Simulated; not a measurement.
# NLa, HSE06 with spin-orbit coupling: a self-consistent calculation at fixed positions

Program: an electronic-structure code (development build), plane waves with its own PAW datasets. The cell matches entry 1537959 of the Crystallography Open Database, at 1.036 times its volume per atom.

## Input

Lengths are in Å, energies in eV and positions fractional. Keys for the starting density, mixing and convergence are left out.

```yaml
crystal:
  lattice:
    - [0.0, 2.676281, 2.676281]
    - [2.676281, 0.0, 2.676281]
    - [2.676281, 2.676281, 0.0]
  atoms:
    - { symbol: "N", position: [0.5, 0.5, 0.5] }
    - { symbol: La, position: [0.0, 0.0, 0.0] }
kpoints:
  mp_grid: { grid: [4, 4, 4], shift: [0, 0, 0] }
magnetization:
  noncollinear: true
  spin_orbit: true
scf:
  occupations: { method: gaussian, width: 0.2515 }
hamiltonian:
  pseudopotentials: { kind: paw_fr }
  xc: hse06
basis:
  ecutwfc: 420
```

## Result

The hybrid ran on the mesh above. Its free energy and density were then corrected to a 6×6×6 mesh, by adding the change that a PBE run showed between the two meshes.

- Free energy: -6639.5249 eV per cell, -3319.7624 eV per atom (its zero depends on the PAW datasets)
- Valence electrons: 16
- k-points at the start of the run: 8
- Spin: spinor wavefunctions, with every site's spin moment under 0.01 μB

Electrons near each atom are the smooth valence density's integral over a sphere (radii in Å: N 1.02, La 1.40). The spheres may overlap, only waves up to 11 Å⁻¹ are summed, and the values aren't ionic charges.

| Atom | Electrons |
|---|---|
| N 1 | 4.74 |
| La 2 | 8.17 |

Long-wave Fourier components of the smooth valence density, as its integral over the cell times exp(-iG·r), in electrons:

| h k l | d, Å | Re | Im |
|---|---|---|---|
| 0 0 1 | 3.090 | 0.57 | 0.00 |
| 0 1 0 | 3.090 | 0.57 | 0.00 |
| 1 0 0 | 3.090 | 0.57 | 0.00 |
| 1 1 1 | 3.090 | 0.57 | 0.00 |
| 0 1 1 | 2.676 | 6.46 | 0.00 |
| 1 0 1 | 2.676 | 6.46 | 0.00 |
| 1 1 0 | 2.676 | 6.46 | 0.00 |
| 0 1 -1 | 1.892 | 2.85 | 0.00 |
| 1 0 -1 | 1.892 | 2.85 | 0.00 |
| 1 1 2 | 1.892 | 2.85 | 0.00 |
| 1 2 1 | 1.892 | 2.85 | 0.00 |
| 1 -1 0 | 1.892 | 2.85 | 0.00 |
| 2 1 1 | 1.892 | 2.85 | 0.00 |
| 0 1 2 | 1.614 | -0.75 | 0.00 |

This state isn't known to be the ground state.
